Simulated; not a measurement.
# YHg, PBE: a self-consistent calculation at fixed positions

Program: an electronic-structure code (development build), plane waves with its own PAW datasets. The cell is a known structure type with other elements put in, then strained and with its atoms displaced. It was generated, and needn't be a real material.

## Input

Lengths are in Å, energies in eV and positions fractional. Keys for the starting density, mixing and convergence are left out.

```yaml
crystal:
  lattice:
    - [3.747079, 0.00275, -0.000182]
    - [0.00275, 3.749028, -0.000888]
    - [-0.000182, -0.000888, 3.741873]
  atoms:
    - { symbol: "Y", position: [0.429541, 0.43021, 0.556429] }
    - { symbol: Hg, position: [0.955024, 0.988153, 0.924977] }
kpoints:
  mp_grid: { grid: [5, 5, 5], shift: [0.5, 0.0, 0.5] }
magnetization:
  spin_polarized: false
scf:
  occupations: { method: fermi_dirac }
  lower_state_search: "off"
hamiltonian:
  pseudopotentials: { kind: paw }
  xc: pbe
basis:
  ecutwfc: 420
```

## Result

- Free energy: -17662.8743 eV per cell, -8831.4371 eV per atom (its zero depends on the PAW datasets)
- Energy extrapolated to zero smearing: -17662.8477 eV per cell
- Valence electrons: 31
- k-points at the start of the run: 63
- Spin: not polarised

Electrons near each atom are the smooth valence density's integral over a sphere (radii in Å: Y 1.40, Hg 1.40). The spheres may overlap, only waves up to 11 Å⁻¹ are summed, and the values aren't ionic charges.

| Atom | Electrons |
|---|---|
| Y 1 | 8.85 |
| Hg 2 | 18.72 |

Long-wave Fourier components of the smooth valence density, as its integral over the cell times exp(-iG·r), in electrons:

| h k l | d, Å | Re | Im |
|---|---|---|---|
| 0 1 0 | 3.749 | 8.73 | -1.70 |
| 1 0 0 | 3.747 | 8.18 | 1.28 |
| 0 0 1 | 3.742 | 6.96 | 8.95 |
| 1 1 0 | 2.652 | 13.2 | 7.31 |
| 0 1 -1 | 2.649 | 13.3 | -1.15 |
| 1 -1 0 | 2.648 | 15.3 | 2.31 |
| 1 0 -1 | 2.648 | 14.0 | 1.08 |
| 0 1 1 | 2.648 | 13.9 | 6.13 |
| 1 0 1 | 2.648 | 12.5 | 7.98 |
| 1 1 -1 | 2.164 | 7.43 | -4.20 |
| 1 1 1 | 2.163 | 2.91 | 4.66 |
| 1 -1 1 | 2.162 | 3.51 | 6.57 |
| 1 -1 -1 | 2.161 | 5.15 | -3.43 |
| 0 2 0 | 1.875 | 8.43 | 2.91 |

This state isn't known to be the ground state.
